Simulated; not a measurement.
# Cl4Se4Nb2, PBE: a self-consistent calculation at fixed positions

Program: an electronic-structure code (development build), plane waves with its own PAW datasets. The cell is strained, with displaced atoms. It was generated, and needn't be a real material.

## Input

Lengths are in Å, energies in eV and positions fractional. Keys for the starting density, mixing and convergence are left out.

```yaml
crystal:
  lattice:
    - [6.295532, -0.025294, -0.08197]
    - [-3.166258, 5.720352, 0.04626]
    - [-2.712108, 1.801038, 6.303979]
  atoms:
    - { symbol: Cl, position: [0.578896, 0.363141, 0.21437] }
    - { symbol: Cl, position: [0.423605, 0.660788, 0.783705] }
    - { symbol: Se, position: [0.936207, 0.08768, 0.685971] }
    - { symbol: Se, position: [0.086668, 0.914798, 0.307366] }
    - { symbol: Cl, position: [0.165214, 0.499049, 0.229141] }
    - { symbol: Cl, position: [0.846361, 0.497084, 0.772341] }
    - { symbol: Se, position: [0.270573, 0.022149, 0.863704] }
    - { symbol: Se, position: [0.732295, 0.951744, 0.13835] }
    - { symbol: Nb, position: [0.120719, 0.257991, 0.991777] }
    - { symbol: Nb, position: [0.874251, 0.736225, 0.009468] }
kpoints:
  mp_grid: { grid: [4, 4, 3], shift: [0.5, 0.0, 0.0] }
magnetization:
  spin_polarized: false
scf:
  occupations: { method: fermi_dirac }
  lower_state_search: "off"
hamiltonian:
  pseudopotentials: { kind: paw }
  xc: pbe
basis:
  ecutwfc: 420
```

## Result

- Free energy: -35306.7359 eV per cell, -3530.6736 eV per atom (its zero depends on the PAW datasets)
- Energy extrapolated to zero smearing: -35306.7347 eV per cell
- Valence electrons: 118
- k-points at the start of the run: 24
- Spin: not polarised

Electrons near each atom are the smooth valence density's integral over a sphere (radii in Å: Cl 1.28, Se 1.40, Nb 1.40). The spheres may overlap, only waves up to 11 Å⁻¹ are summed, and the values aren't ionic charges.

| Atom | Electrons |
|---|---|
| Cl 1 | 6.29 |
| Cl 2 | 6.27 |
| Se 3 | 15.44 |
| Se 4 | 15.47 |
| Cl 5 | 6.25 |
| Cl 6 | 6.26 |
| Se 7 | 15.31 |
| Se 8 | 15.33 |
| Nb 9 | 11.56 |
| Nb 10 | 11.60 |

Long-wave Fourier components of the smooth valence density, as its integral over the cell times exp(-iG·r), in electrons:

| h k l | d, Å | Re | Im |
|---|---|---|---|
| 0 0 1 | 6.267 | 33.9 | -0.41 |
| 0 1 0 | 5.487 | 31.6 | 2.39 |
| 1 0 0 | 5.332 | 32.1 | -1.65 |
| 1 -1 -1 | 5.215 | 12.3 | 1.35 |
| 1 -1 0 | 4.887 | 25.6 | -0.80 |
| 0 1 1 | 4.841 | 14.6 | 2.35 |
| 1 0 -1 | 4.657 | -4.06 | -0.11 |
| 0 1 -1 | 3.659 | -5.23 | 1.02 |
| 1 0 1 | 3.647 | 6.29 | 1.07 |
| 1 -1 -2 | 3.479 | -29.9 | 4.34 |
| 1 -2 -1 | 3.264 | 1.33 | -0.51 |
| 1 1 0 | 3.246 | 7.33 | -3.18 |
| 1 -1 1 | 3.196 | 3.86 | -1.77 |
| 2 -1 -1 | 3.143 | 7.25 | -1.35 |

This state isn't known to be the ground state.
